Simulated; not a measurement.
# Co2O4, r2SCAN +U: a self-consistent calculation at fixed positions

Program: an electronic-structure code (development build), plane waves with its own PAW datasets. The cell is a known structure type with other elements put in, at an estimated volume. It was generated, and needn't be a real material.

## Input

Lengths are in Å, energies in eV and positions fractional. Keys for the starting density, mixing and convergence are left out.

```yaml
crystal:
  lattice:
    - [4.43006921, 0.0, 0.0]
    - [0.0, 4.43006921, 0.0]
    - [0.0, 0.0, 2.91211342]
  atoms:
    - { symbol: Co, position: [0.0, 0.0, 0.0], spin: 5.0 }
    - { symbol: Co, position: [0.5, 0.5, 0.5], spin: 5.0 }
    - { symbol: O, position: [0.304, 0.304, 0.0] }
    - { symbol: O, position: [0.696, 0.696, 0.0] }
    - { symbol: O, position: [0.804, 0.196, 0.5] }
    - { symbol: O, position: [0.196, 0.804, 0.5] }
kpoints:
  mp_grid: { grid: [4, 4, 6], shift: [0.0, 0.0, 0.5] }
magnetization:
  spin_polarized: true
scf:
  occupations: { method: fermi_dirac }
hamiltonian:
  pseudopotentials: { kind: paw }
  xc: r2scan
  hubbard:
    projectors: all-electron-ortho-atomic
    sites: [{ species: Co, l: d, u_eff: 2.27 }]
basis:
  ecutwfc: 500
```

## Result

- Free energy: -12530.2161 eV per cell, -2088.3694 eV per atom (its zero depends on the PAW datasets)
- Energy extrapolated to zero smearing: -12530.1817 eV per cell
- Valence electrons: 58
- k-points at the start of the run: 18
- Spin: collinear
- Total spin moment of the cell: about 2.0 μB

Electrons near each atom are the smooth valence density's integral over a sphere (radii in Å: Co 1.39, O 0.95). The spheres may overlap, only waves up to 11 Å⁻¹ are summed, and the values aren't ionic charges. The spin moments are the program's own, from other spheres that don't overlap.

| Atom | Electrons | Spin moment, μB |
|---|---|---|
| Co 1 | 17.73 | 0.29 |
| Co 2 | 17.73 | 0.29 |
| O 3 | 5.62 | 0.33 |
| O 4 | 5.62 | 0.33 |
| O 5 | 5.62 | 0.33 |
| O 6 | 5.62 | 0.33 |

Long-wave Fourier components of the smooth valence density, as the integral over the cell of the density times exp(-iG·r), in electrons:

| h k l | d, Å | Re | Im |
|---|---|---|---|
| 1 1 0 | 3.132 | 27.2 | 0.00 |
| 1 -1 0 | 3.132 | 27.2 | 0.00 |
| 0 1 1 | 2.433 | 17.0 | 0.00 |
| 0 1 -1 | 2.433 | 17.0 | 0.00 |
| 1 0 1 | 2.433 | 17.0 | 0.00 |
| 1 0 -1 | 2.433 | 17.0 | 0.00 |
| 0 2 0 | 2.215 | 10.1 | 0.00 |
| 2 0 0 | 2.215 | 10.1 | 0.00 |
| 1 1 1 | 2.133 | -11.5 | 0.00 |
| 1 1 -1 | 2.133 | -11.5 | 0.00 |
| 1 -1 1 | 2.133 | 11.5 | 0.00 |
| 1 -1 -1 | 2.133 | 11.5 | 0.00 |
| 1 2 0 | 1.981 | 7.01 | 0.00 |
| 1 -2 0 | 1.981 | -7.01 | 0.00 |

This state isn't known to be the ground state.
